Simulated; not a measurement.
# Gd2Cr2O8, LDA: a self-consistent calculation at fixed positions

Program: an electronic-structure code (development build), plane waves with its own PAW datasets. The cell matches entry 1008136 of the Crystallography Open Database, at 1.031 times its volume per atom.

## Input

Lengths are in Å, energies in eV and positions fractional. Keys for the starting density, mixing and convergence are left out.

```yaml
crystal:
  lattice:
    - [-3.638346, 3.638346, 3.189361]
    - [3.638346, -3.638346, 3.189361]
    - [3.638346, 3.638346, -3.189361]
  atoms:
    - { symbol: Gd, position: [0.0, 0.0, 0.0] }
    - { symbol: Gd, position: [0.75, 0.25, 0.5] }
    - { symbol: Cr, position: [0.5, 0.5, 0.0] }
    - { symbol: Cr, position: [0.25, 0.75, 0.5] }
    - { symbol: O, position: [0.514, 0.332, 0.182] }
    - { symbol: O, position: [0.082, 0.4, 0.318] }
    - { symbol: O, position: [0.15, 0.332, 0.818] }
    - { symbol: O, position: [0.082, 0.764, 0.682] }
    - { symbol: O, position: [0.236, 0.918, 0.318] }
    - { symbol: O, position: [0.668, 0.486, 0.818] }
    - { symbol: O, position: [0.6, 0.918, 0.682] }
    - { symbol: O, position: [0.668, 0.85, 0.182] }
kpoints:
  mp_grid: { grid: [4, 4, 4], shift: [0.5, 0.5, 0.5] }
magnetization:
  spin_polarized: false
scf:
  occupations: { method: fermi_dirac }
  lower_state_search: "off"
hamiltonian:
  pseudopotentials: { kind: paw }
  xc: lda
basis:
  ecutwfc: 420
```

## Result

- Free energy: -29338.9821 eV per cell, -2444.9152 eV per atom (its zero depends on the PAW datasets)
- Energy extrapolated to zero smearing: -29338.0993 eV per cell
- Valence electrons: 112
- k-points at the start of the run: 11
- Spin: not polarised

Electrons near each atom are the smooth valence density's integral over a sphere (radii in Å: Gd 1.40, Cr 1.40, O 0.95). The spheres may overlap, only waves up to 11 Å⁻¹ are summed, and the values aren't ionic charges.

| Atom | Electrons |
|---|---|
| Gd 1 | 15.82 |
| Gd 2 | 15.82 |
| Cr 3 | 16.04 |
| Cr 4 | 16.04 |
| O 5 | 5.65 |
| O 6 | 5.65 |
| O 7 | 5.65 |
| O 8 | 5.65 |
| O 9 | 5.65 |
| O 10 | 5.65 |
| O 11 | 5.65 |
| O 12 | 5.65 |

Long-wave Fourier components of the smooth valence density, as its integral over the cell times exp(-iG·r), in electrons:

| h k l | d, Å | Re | Im |
|---|---|---|---|
| 0 1 0 | 4.797 | 0.49 | -0.49 |
| 0 1 -1 | 4.797 | 0.49 | 0.49 |
| 1 0 0 | 4.797 | 0.49 | 0.49 |
| 1 0 -1 | 4.797 | 0.49 | -0.49 |
| 1 -1 -1 | 3.638 | 51.3 | 0.00 |
| 1 -1 1 | 3.638 | 51.3 | 0.00 |
| 2 -1 0 | 2.899 | -5.81 | 5.81 |
| 2 -1 -1 | 2.899 | -5.81 | -5.81 |
| 0 1 1 | 2.899 | -5.81 | -5.81 |
| 0 1 -2 | 2.899 | -5.81 | 5.81 |
| 1 0 1 | 2.899 | -5.81 | 5.81 |
| 1 0 -2 | 2.899 | -5.81 | -5.81 |
| 1 -2 0 | 2.899 | -5.81 | 5.81 |
| 1 -2 1 | 2.899 | -5.81 | -5.81 |

This state isn't known to be the ground state.
